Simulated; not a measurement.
# Hg2Sr, a composed functional: a self-consistent calculation at fixed positions

Program: an electronic-structure code (development build), plane waves with its own PAW datasets. The cell matches entry 1523858 of the Crystallography Open Database, at 0.962 times its volume per atom.

## Input

Lengths are in Å, energies in eV and positions fractional. Keys for the starting density, mixing and convergence are left out.

```yaml
crystal:
  lattice:
    - [4.86613407, 0.0, 0.0]
    - [-2.43306703, 4.21419649, 0.0]
    - [0.0, 0.0, 3.81965362]
  atoms:
    - { symbol: Hg, position: [0.3333, 0.6667, 0.5] }
    - { symbol: Hg, position: [0.6666, 0.3333, 0.5] }
    - { symbol: Sr, position: [0.0, 0.0, 0.0] }
kpoints:
  mp_grid: { grid: [4, 4, 5], shift: [0.0, 0.0, 0.5] }
magnetization:
  spin_polarized: false
scf:
  occupations: { method: fermi_dirac }
  lower_state_search: "off"
hamiltonian:
  pseudopotentials: { kind: paw }
  xc: { exchange: r2scan, correlation: pbesol }
basis:
  ecutwfc: 500
```

## Result

- Free energy: -31247.3898 eV per cell, -10415.7966 eV per atom (its zero depends on the PAW datasets)
- Energy extrapolated to zero smearing: -31247.3636 eV per cell
- Valence electrons: 50
- k-points at the start of the run: 21
- Spin: not polarised

Electrons near each atom are the smooth valence density's integral over a sphere (radii in Å: Hg 1.40, Sr 1.40). The spheres may overlap, only waves up to 11 Å⁻¹ are summed, and the values aren't ionic charges.

| Atom | Electrons |
|---|---|
| Hg 1 | 18.72 |
| Hg 2 | 18.72 |
| Sr 3 | 8.03 |

Long-wave Fourier components of the smooth valence density, as the integral over the cell of the density times exp(-iG·r), in electrons:

| h k l | d, Å | Re | Im |
|---|---|---|---|
| 0 1 0 | 4.214 | -9.23 | 0.00 |
| 1 0 0 | 4.214 | -9.24 | 0.00 |
| 1 -1 0 | 4.214 | -9.24 | 0.00 |
| 0 0 1 | 3.820 | -23.8 | 0.00 |
| 0 1 1 | 2.830 | 16.2 | 0.00 |
| 0 1 -1 | 2.830 | 16.2 | 0.00 |
| 1 0 1 | 2.830 | 16.2 | 0.00 |
| 1 0 -1 | 2.830 | 16.2 | 0.00 |
| 1 -1 1 | 2.830 | 16.2 | 0.00 |
| 1 -1 -1 | 2.830 | 16.2 | 0.00 |
| 1 1 0 | 2.433 | 23.6 | 0.01 |
| 1 -2 0 | 2.433 | 23.6 | 0.01 |
| 2 -1 0 | 2.433 | 23.6 | 0.01 |
| 0 2 0 | 2.107 | -5.76 | 0.00 |

This state isn't known to be the ground state.
